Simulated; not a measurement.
# H16Pt4Na8, r2SCAN: a self-consistent calculation at fixed positions

Program: an electronic-structure code (development build), plane waves with its own PAW datasets. The cell is disordered. It was generated, and needn't be a real material.

## Input

Lengths are in Å, energies in eV and positions fractional. Keys for the starting density, mixing and convergence are left out.

```yaml
crystal:
  lattice:
    - [7.70689, 0.715377, -0.865045]
    - [0.87669, 8.343806, -0.233513]
    - [-1.104686, -1.011897, 6.897859]
  atoms:
    - { symbol: H, position: [0.660038, 0.372077, 0.627843] }
    - { symbol: H, position: [0.057086, 0.144962, 0.579186] }
    - { symbol: H, position: [0.703237, 0.892106, 0.790537] }
    - { symbol: H, position: [0.217927, 0.612553, 0.3055] }
    - { symbol: H, position: [0.84081, 0.526254, 0.185653] }
    - { symbol: H, position: [0.653342, 0.542629, 0.999541] }
    - { symbol: H, position: [0.674775, 0.55931, 0.762899] }
    - { symbol: H, position: [0.336502, 0.024627, 0.859921] }
    - { symbol: H, position: [0.460307, 0.953, 0.741508] }
    - { symbol: H, position: [0.607173, 0.306512, 0.007958] }
    - { symbol: H, position: [0.296023, 0.826532, 0.003934] }
    - { symbol: H, position: [0.512567, 0.072756, 0.943889] }
    - { symbol: H, position: [0.007672, 0.067984, 0.711149] }
    - { symbol: H, position: [0.204705, 0.265547, 0.34498] }
    - { symbol: H, position: [0.182957, 0.995219, 0.640779] }
    - { symbol: H, position: [0.045603, 0.578646, 0.304769] }
    - { symbol: Pt, position: [0.398647, 0.915034, 0.370054] }
    - { symbol: Pt, position: [0.820475, 0.72391, 0.001149] }
    - { symbol: Pt, position: [0.745488, 0.133338, 0.774602] }
    - { symbol: Pt, position: [0.896469, 0.268823, 0.332144] }
    - { symbol: Na, position: [0.32339, 0.709252, 0.646001] }
    - { symbol: Na, position: [0.504376, 0.227357, 0.285667] }
    - { symbol: Na, position: [0.912624, 0.892908, 0.427047] }
    - { symbol: Na, position: [0.351577, 0.543422, 0.03677] }
    - { symbol: Na, position: [0.345059, 0.229654, 0.675618] }
    - { symbol: Na, position: [0.969223, 0.400703, 0.785268] }
    - { symbol: Na, position: [0.679313, 0.606475, 0.442345] }
    - { symbol: Na, position: [0.12223, 0.08775, 0.048526] }
kpoints:
  mp_grid: { grid: [3, 3, 3], shift: [0.0, 0.0, 0.0] }
magnetization:
  spin_polarized: false
scf:
  occupations: { method: cold, width: 0.0514 }
  lower_state_search: "off"
hamiltonian:
  pseudopotentials: { kind: paw }
  xc: r2scan
basis:
  ecutwfc: 500
```

## Result

- Free energy: -62293.4945 eV per cell, -2224.7677 eV per atom (its zero depends on the PAW datasets)
- Energy extrapolated to zero smearing: -62293.4955 eV per cell
- Valence electrons: 160
- k-points at the start of the run: 14
- Spin: not polarised

Electrons near each atom are the smooth valence density's integral over a sphere (radii in Å: H 0.66, Pt 1.40, Na 1.40). The spheres may overlap, only waves up to 11 Å⁻¹ are summed, and the values aren't ionic charges.

| Atom | Electrons |
|---|---|
| H 1 | 0.52 |
| H 2 | 0.53 |
| H 3 | 0.51 |
| H 4 | 0.54 |
| H 5 | 0.50 |
| H 6 | 0.48 |
| H 7 | 0.52 |
| H 8 | 0.53 |
| H 9 | 0.48 |
| H 10 | 0.52 |
| H 11 | 0.55 |
| H 12 | 0.49 |
| H 13 | 0.54 |
| H 14 | 0.55 |
| H 15 | 0.54 |
| H 16 | 0.46 |
| Pt 17 | 16.68 |
| Pt 18 | 16.66 |
| Pt 19 | 16.66 |
| Pt 20 | 16.68 |
| Na 21 | 8.21 |
| Na 22 | 8.24 |
| Na 23 | 8.20 |
| Na 24 | 8.22 |
| Na 25 | 8.28 |
| Na 26 | 8.26 |
| Na 27 | 8.23 |
| Na 28 | 8.30 |

Long-wave Fourier components of the smooth valence density, as the integral over the cell of the density times exp(-iG·r), in electrons:

| h k l | d, Å | Re | Im |
|---|---|---|---|
| 0 1 0 | 8.147 | 14.4 | -9.90 |
| 1 0 0 | 7.394 | 1.43 | 18.1 |
| 0 0 1 | 6.717 | -6.99 | -4.31 |
| 1 1 0 | 5.954 | 1.48 | -16.1 |
| 1 0 -1 | 5.733 | 15.3 | 4.14 |
| 0 1 -1 | 5.579 | -16.1 | 7.48 |
| 1 1 -1 | 5.326 | 9.67 | 13.5 |
| 1 -1 0 | 5.096 | -8.99 | 3.72 |
| 0 1 1 | 4.861 | -5.16 | 3.91 |
| 1 0 1 | 4.451 | 6.52 | 6.15 |
| 1 -1 -1 | 4.236 | 28.5 | 1.43 |
| 0 2 0 | 4.073 | -22.7 | -15.1 |
| 1 1 1 | 3.907 | -21.8 | 16.0 |
| 1 -1 1 | 3.905 | 7.55 | -5.37 |

This state isn't known to be the ground state.
